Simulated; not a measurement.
# Pt4Gd4, PBE: a self-consistent calculation at fixed positions

Program: an electronic-structure code (development build), plane waves with its own PAW datasets. The cell matches entry 2310168 of the Crystallography Open Database, at 1.033 times its volume per atom.

## Input

Lengths are in Å, energies in eV and positions fractional. Keys for the starting density, mixing and convergence are left out.

```yaml
crystal:
  lattice:
    - [7.24222568, 0.0, 0.0]
    - [0.0, 4.50667813, 0.0]
    - [0.0, 0.0, 5.63486404]
  atoms:
    - { symbol: Pt, position: [0.04, 0.25, 0.653], spin: 0.0 }
    - { symbol: Pt, position: [0.46, 0.75, 0.153], spin: 0.0 }
    - { symbol: Pt, position: [0.54, 0.25, 0.847], spin: 0.0 }
    - { symbol: Pt, position: [0.96, 0.75, 0.347], spin: 0.0 }
    - { symbol: Gd, position: [0.185, 0.25, 0.144], spin: 7.0 }
    - { symbol: Gd, position: [0.315, 0.75, 0.644], spin: 7.0 }
    - { symbol: Gd, position: [0.685, 0.25, 0.356], spin: 7.0 }
    - { symbol: Gd, position: [0.815, 0.75, 0.856], spin: 7.0 }
kpoints:
  mp_grid: { grid: [3, 4, 3], shift: [0.0, 0.5, 0.0] }
magnetization:
  spin_polarized: true
scf:
  occupations: { method: gaussian, width: 0.0919 }
hamiltonian:
  pseudopotentials: { kind: paw }
  xc: pbe
basis:
  ecutwfc: 420
```

## Result

- Free energy: -87430.6824 eV per cell, -10928.8353 eV per atom (its zero depends on the PAW datasets)
- Energy extrapolated to zero smearing: -87430.6732 eV per cell
- Valence electrons: 144
- k-points at the start of the run: 8
- Spin: collinear
- Total spin moment of the cell: about 28.8 μB

Electrons near each atom are the smooth valence density's integral over a sphere (radii in Å: Pt 1.40, Gd 1.40). The spheres may overlap, only waves up to 11 Å⁻¹ are summed, and the values aren't ionic charges. The spin moments are the program's own, from other spheres that don't overlap.

| Atom | Electrons | Spin moment, μB |
|---|---|---|
| Pt 1 | 17.02 | 0.00 |
| Pt 2 | 17.02 | 0.00 |
| Pt 3 | 17.02 | 0.00 |
| Pt 4 | 17.02 | 0.00 |
| Gd 5 | 15.74 | 6.99 |
| Gd 6 | 15.74 | 6.99 |
| Gd 7 | 15.74 | 6.99 |
| Gd 8 | 15.74 | 6.99 |

Long-wave Fourier components of the smooth valence density, as its integral over the cell times exp(-iG·r), in electrons:

| h k l | d, Å | Re | Im |
|---|---|---|---|
| 1 0 1 | 4.447 | -18.2 | 0.00 |
| 1 0 -1 | 4.447 | -18.2 | 0.00 |
| 2 0 0 | 3.621 | 11.5 | 0.00 |
| 0 1 1 | 3.519 | 3.80 | 0.00 |
| 0 1 -1 | 3.519 | -3.80 | 0.00 |
| 1 1 1 | 3.166 | -18.2 | 0.00 |
| 1 1 -1 | 3.166 | -18.2 | 0.00 |
| 1 -1 1 | 3.166 | 18.2 | 0.00 |
| 1 -1 -1 | 3.166 | 18.2 | 0.00 |
| 2 0 1 | 3.046 | -6.65 | 0.00 |
| 2 0 -1 | 3.046 | 6.65 | 0.00 |
| 2 1 0 | 2.823 | -48.5 | 0.00 |
| 2 -1 0 | 2.823 | 48.5 | 0.00 |
| 0 0 2 | 2.817 | -23.6 | 0.00 |

This state isn't known to be the ground state.
